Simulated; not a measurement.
# K2CdSe2O6, a composed functional: a self-consistent calculation at fixed positions

Program: an electronic-structure code (development build), plane waves with its own PAW datasets. The cell is strained, with displaced atoms. It was generated, and needn't be a real material.

## Input

Lengths are in Å, energies in eV and positions fractional. Keys for the starting density, mixing and convergence are left out.

```yaml
crystal:
  lattice:
    - [5.751958, -0.030037, 0.010261]
    - [-2.901992, 5.011918, -0.002111]
    - [0.028717, -3.327398, 6.455275]
  atoms:
    - { symbol: K, position: [0.797612, 0.598682, 0.406156] }
    - { symbol: K, position: [0.182179, 0.377057, 0.591419] }
    - { symbol: Cd, position: [0.026868, 0.976616, 0.99367] }
    - { symbol: Se, position: [0.600565, 0.235663, 0.812118] }
    - { symbol: Se, position: [0.375156, 0.746404, 0.140909] }
    - { symbol: O, position: [0.706868, 0.011845, 0.743165] }
    - { symbol: O, position: [0.742603, 0.509131, 0.767773] }
    - { symbol: O, position: [0.222535, 0.978698, 0.733557] }
    - { symbol: O, position: [0.26402, 0.005877, 0.238532] }
    - { symbol: O, position: [0.712541, 0.975524, 0.256744] }
    - { symbol: O, position: [0.244087, 0.514748, 0.247291] }
kpoints:
  mp_grid: { grid: [4, 4, 3], shift: [0.0, 0.0, 0.0] }
magnetization:
  spin_polarized: false
scf:
  occupations: { method: tetrahedron }
  lower_state_search: "off"
hamiltonian:
  pseudopotentials: { kind: paw }
  xc: { exchange: { b88: 0.67, rpw86: 0.33 }, correlation: pbesol }
basis:
  ecutwfc: 420
```

## Result

- Free energy: -25804.7585 eV per cell, -2345.8871 eV per atom (its zero depends on the PAW datasets)
- Valence electrons: 106
- k-points at the start of the run: 26
- Spin: not polarised

Electrons near each atom are the smooth valence density's integral over a sphere (radii in Å: K 1.40, Cd 1.40, Se 1.40, O 0.95). The spheres may overlap, only waves up to 11 Å⁻¹ are summed, and the values aren't ionic charges.

| Atom | Electrons |
|---|---|
| K 1 | 7.85 |
| K 2 | 7.83 |
| Cd 3 | 18.67 |
| Se 4 | 17.59 |
| Se 5 | 16.80 |
| O 6 | 5.82 |
| O 7 | 5.98 |
| O 8 | 5.67 |
| O 9 | 5.67 |
| O 10 | 5.76 |
| O 11 | 5.76 |

Long-wave Fourier components of the smooth valence density, as its integral over the cell times exp(-iG·r), in electrons:

| h k l | d, Å | Re | Im |
|---|---|---|---|
| 0 0 1 | 6.457 | 19.8 | 2.66 |
| 1 -1 0 | 4.845 | 0.07 | -6.00 |
| 0 1 -1 | 4.837 | -3.37 | 3.84 |
| 1 0 0 | 4.812 | -0.99 | -4.29 |
| 1 -1 1 | 4.453 | 23.3 | -3.64 |
| 0 1 0 | 4.443 | 17.4 | 3.38 |
| 1 0 -1 | 4.410 | 19.9 | -4.78 |
| 1 -1 -1 | 3.477 | -15.7 | -3.36 |
| 0 1 -2 | 3.475 | -12.0 | 7.13 |
| 1 0 1 | 3.472 | -14.2 | -5.66 |
| 0 0 2 | 3.229 | -19.4 | -2.55 |
| 1 -1 2 | 3.068 | 44.9 | 3.47 |
| 0 1 1 | 3.064 | 41.1 | 7.00 |
| 1 0 -2 | 3.049 | 47.4 | -6.68 |

This state isn't known to be the ground state.
